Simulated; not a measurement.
# Cu2F4K2, r2SCAN: a self-consistent calculation at fixed positions

Program: an electronic-structure code (development build), plane waves with its own PAW datasets. The cell is a known structure type with other elements put in, at an estimated volume. It was generated, and needn't be a real material.

## Input

Lengths are in Å, energies in eV and positions fractional. Keys for the starting density, mixing and convergence are left out.

```yaml
crystal:
  lattice:
    - [4.729318, 0.0, 0.0]
    - [2.364659, -5.946277, 0.0]
    - [0.0, 0.0, -5.372427]
  atoms:
    - { symbol: Cu, position: [0.0, 0.0, 0.75] }
    - { symbol: Cu, position: [0.0, 0.0, 0.25] }
    - { symbol: F, position: [0.104, 0.792, 0.0] }
    - { symbol: F, position: [0.896, 0.208, 0.5] }
    - { symbol: F, position: [0.896, 0.208, 0.0] }
    - { symbol: F, position: [0.104, 0.792, 0.5] }
    - { symbol: K, position: [0.308, 0.384, 0.75] }
    - { symbol: K, position: [0.692, 0.616, 0.25] }
kpoints:
  mp_grid: { grid: [4, 3, 4], shift: [0.5, 0.0, 0.5] }
magnetization:
  spin_polarized: false
scf:
  occupations: { method: fermi_dirac }
  lower_state_search: "off"
hamiltonian:
  pseudopotentials: { kind: paw }
  xc: r2scan
basis:
  ecutwfc: 500
```

## Result

- Free energy: -19587.3794 eV per cell, -2448.4224 eV per atom (its zero depends on the PAW datasets)
- Energy extrapolated to zero smearing: -19587.3297 eV per cell
- Valence electrons: 84
- k-points at the start of the run: 12
- Spin: not polarised

Electrons near each atom are the smooth valence density's integral over a sphere (radii in Å: Cu 1.40, F 0.96, K 1.40). The spheres may overlap, only waves up to 11 Å⁻¹ are summed, and the values aren't ionic charges.

| Atom | Electrons |
|---|---|
| Cu 1 | 19.96 |
| Cu 2 | 19.96 |
| F 3 | 6.82 |
| F 4 | 6.82 |
| F 5 | 6.82 |
| F 6 | 6.82 |
| K 7 | 7.81 |
| K 8 | 7.81 |

Long-wave Fourier components of the smooth valence density, as its integral over the cell times exp(-iG·r), in electrons:

| h k l | d, Å | Re | Im |
|---|---|---|---|
| 0 1 0 | 5.946 | 31.0 | 0.00 |
| 1 0 0 | 4.395 | 48.6 | 0.00 |
| 1 1 0 | 4.395 | 48.6 | 0.00 |
| 0 1 1 | 3.986 | 8.28 | 0.00 |
| 0 1 -1 | 3.986 | -8.28 | 0.00 |
| 1 0 1 | 3.401 | 10.5 | 0.00 |
| 1 0 -1 | 3.401 | -10.5 | 0.00 |
| 1 1 1 | 3.401 | -10.5 | 0.00 |
| 1 1 -1 | 3.401 | 10.5 | 0.00 |
| 1 2 0 | 3.038 | 29.8 | 0.00 |
| 1 -1 0 | 3.038 | 29.8 | 0.00 |
| 0 2 0 | 2.973 | 11.1 | 0.00 |
| 0 0 2 | 2.686 | -16.2 | 0.00 |
| 1 2 1 | 2.644 | 4.14 | 0.00 |

This state isn't known to be the ground state.
